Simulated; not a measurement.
# Fe2Se4Tl2, a composed functional: a self-consistent calculation at fixed positions

Program: an electronic-structure code (development build), plane waves with its own PAW datasets. The cell is a crystal's, with a point defect. It was generated, and needn't be a real material.

## Input

Lengths are in Å, energies in eV and positions fractional. Keys for the starting density, mixing and convergence are left out.

```yaml
crystal:
  lattice:
    - [0.153625, 5.507639, -0.021384]
    - [5.867763, -2.586302, 0.114492]
    - [3.224045, 0.118333, -6.278332]
  atoms:
    - { symbol: Fe, position: [0.53581, 0.065555, 0.719075] }
    - { symbol: Se, position: [0.457409, 0.936133, 0.288243] }
    - { symbol: Tl, position: [0.178517, 0.360134, 0.357026] }
    - { symbol: Tl, position: [0.835561, 0.650849, 0.634619] }
    - { symbol: Fe, position: [0.242451, 0.998524, 0.998266] }
    - { symbol: Se, position: [0.74836, 0.994722, 0.991001] }
    - { symbol: Se, position: [0.168334, 0.357086, 0.902744] }
    - { symbol: Se, position: [0.819458, 0.632289, 0.095425] }
kpoints:
  mp_grid: { grid: [2, 2, 2], shift: [0, 0, 0] }
magnetization:
  spin_polarized: false
scf:
  occupations: { method: fermi_dirac, width: 0.0155 }
hamiltonian:
  pseudopotentials: { kind: paw }
  xc: { exchange: pbe, correlation: pbe, exx: { coeff: 0.129 } }
basis:
  ecutwfc: 420
```

## Result

The hybrid ran on the mesh above. Its free energy and density were then corrected to a 4×4×3 mesh, by adding the change that a PBE run showed between the two meshes.

- Free energy: -53721.5373 eV per cell, -6715.1922 eV per atom (its zero depends on the PAW datasets)
- Valence electrons: 122
- k-points at the start of the run: 8
- Spin: not polarised

Electrons near each atom are the smooth valence density's integral over a sphere (radii in Å: Fe 1.40, Se 1.40, Tl 1.40). The spheres may overlap, only waves up to 11 Å⁻¹ are summed, and the values aren't ionic charges.

| Atom | Electrons |
|---|---|
| Fe 1 | 15.42 |
| Se 2 | 15.02 |
| Tl 3 | 11.14 |
| Tl 4 | 11.14 |
| Fe 5 | 15.83 |
| Se 6 | 15.30 |
| Se 7 | 15.03 |
| Se 8 | 15.05 |

Long-wave Fourier components of the smooth valence density, as its integral over the cell times exp(-iG·r), in electrons:

| h k l | d, Å | Re | Im |
|---|---|---|---|
| 0 0 1 | 6.333 | 32.5 | 1.08 |
| 0 1 1 | 5.422 | 26.2 | 1.50 |
| 0 1 0 | 5.331 | 23.1 | 0.19 |
| 1 0 0 | 4.983 | -4.36 | -0.89 |
| 1 -1 0 | 4.799 | -7.88 | -1.29 |
| 1 0 1 | 4.401 | 3.84 | 0.51 |
| 1 -1 -1 | 4.232 | 6.86 | 0.43 |
| 1 0 -1 | 3.563 | 14.6 | -0.23 |
| 1 -1 1 | 3.517 | 10.9 | -1.04 |
| 0 1 2 | 3.477 | 25.1 | 4.32 |
| 0 1 -1 | 3.406 | 2.89 | -2.64 |
| 1 1 1 | 3.284 | -20.3 | -3.31 |
| 0 0 2 | 3.167 | 7.18 | 2.46 |
| 1 -2 -1 | 3.112 | -16.2 | 0.04 |

This state isn't known to be the ground state.
